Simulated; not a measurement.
# Au2Yb, r2SCAN +U: a self-consistent calculation at fixed positions

Program: an electronic-structure code (development build), plane waves with its own PAW datasets. The cell matches entry 1510477 of the Crystallography Open Database, at 1.001 times its volume per atom.

## Input

Lengths are in Å, energies in eV and positions fractional. Keys for the starting density, mixing and convergence are left out.

```yaml
crystal:
  lattice:
    - [0.0, 3.633978, 0.0]
    - [3.633978, 0.0, 0.0]
    - [1.816989, 1.816989, -4.442496]
  atoms:
    - { symbol: Au, position: [0.333, 0.333, 0.334] }
    - { symbol: Au, position: [0.667, 0.667, 0.666] }
    - { symbol: Yb, position: [0.0, 0.0, 0.0] }
kpoints:
  mp_grid: { grid: [5, 5, 4], shift: [0.5, 0.5, 0.0] }
magnetization:
  spin_polarized: false
scf:
  occupations: { method: fermi_dirac }
hamiltonian:
  pseudopotentials: { kind: paw }
  xc: r2scan
  hubbard:
    projectors: all-electron-ortho-atomic
    sites: [{ species: Au, l: d, u_eff: 6.92 }]
basis:
  ecutwfc: 500
```

## Result

- Free energy: -40133.4155 eV per cell, -13377.8052 eV per atom (its zero depends on the PAW datasets)
- Energy extrapolated to zero smearing: -40133.3502 eV per cell
- Valence electrons: 62
- k-points at the start of the run: 33
- Spin: not polarised

Electrons near each atom are the smooth valence density's integral over a sphere (radii in Å: Au 1.40, Yb 1.40). The spheres may overlap, only waves up to 11 Å⁻¹ are summed, and the values aren't ionic charges.

| Atom | Electrons |
|---|---|
| Au 1 | 18.05 |
| Au 2 | 18.05 |
| Yb 3 | 22.12 |

Eigenvalues of the Hubbard occupation matrices (for one spin):

- Au 1 5d: 0.98 0.98 0.98 0.98 0.98
- Au 2 5d: 0.98 0.98 0.98 0.98 0.98

Long-wave Fourier components of the smooth valence density, as its integral over the cell times exp(-iG·r), in electrons:

| h k l | d, Å | Re | Im |
|---|---|---|---|
| 0 0 1 | 4.442 | 4.42 | 0.00 |
| 0 1 0 | 3.364 | 4.57 | 0.00 |
| 0 1 1 | 3.364 | 4.57 | 0.00 |
| 1 0 0 | 3.364 | 4.57 | 0.00 |
| 1 0 1 | 3.364 | 4.57 | 0.00 |
| 1 1 1 | 2.570 | 35.1 | 0.00 |
| 1 -1 0 | 2.570 | 35.1 | 0.00 |
| 0 1 2 | 2.296 | 31.1 | 0.00 |
| 0 1 -1 | 2.296 | 31.1 | 0.00 |
| 1 0 2 | 2.296 | 31.1 | 0.00 |
| 1 0 -1 | 2.296 | 31.1 | 0.00 |
| 1 1 0 | 2.224 | 4.88 | 0.00 |
| 1 1 2 | 2.224 | 4.88 | 0.00 |
| 1 -1 1 | 2.224 | 4.88 | 0.00 |

This state isn't known to be the ground state.
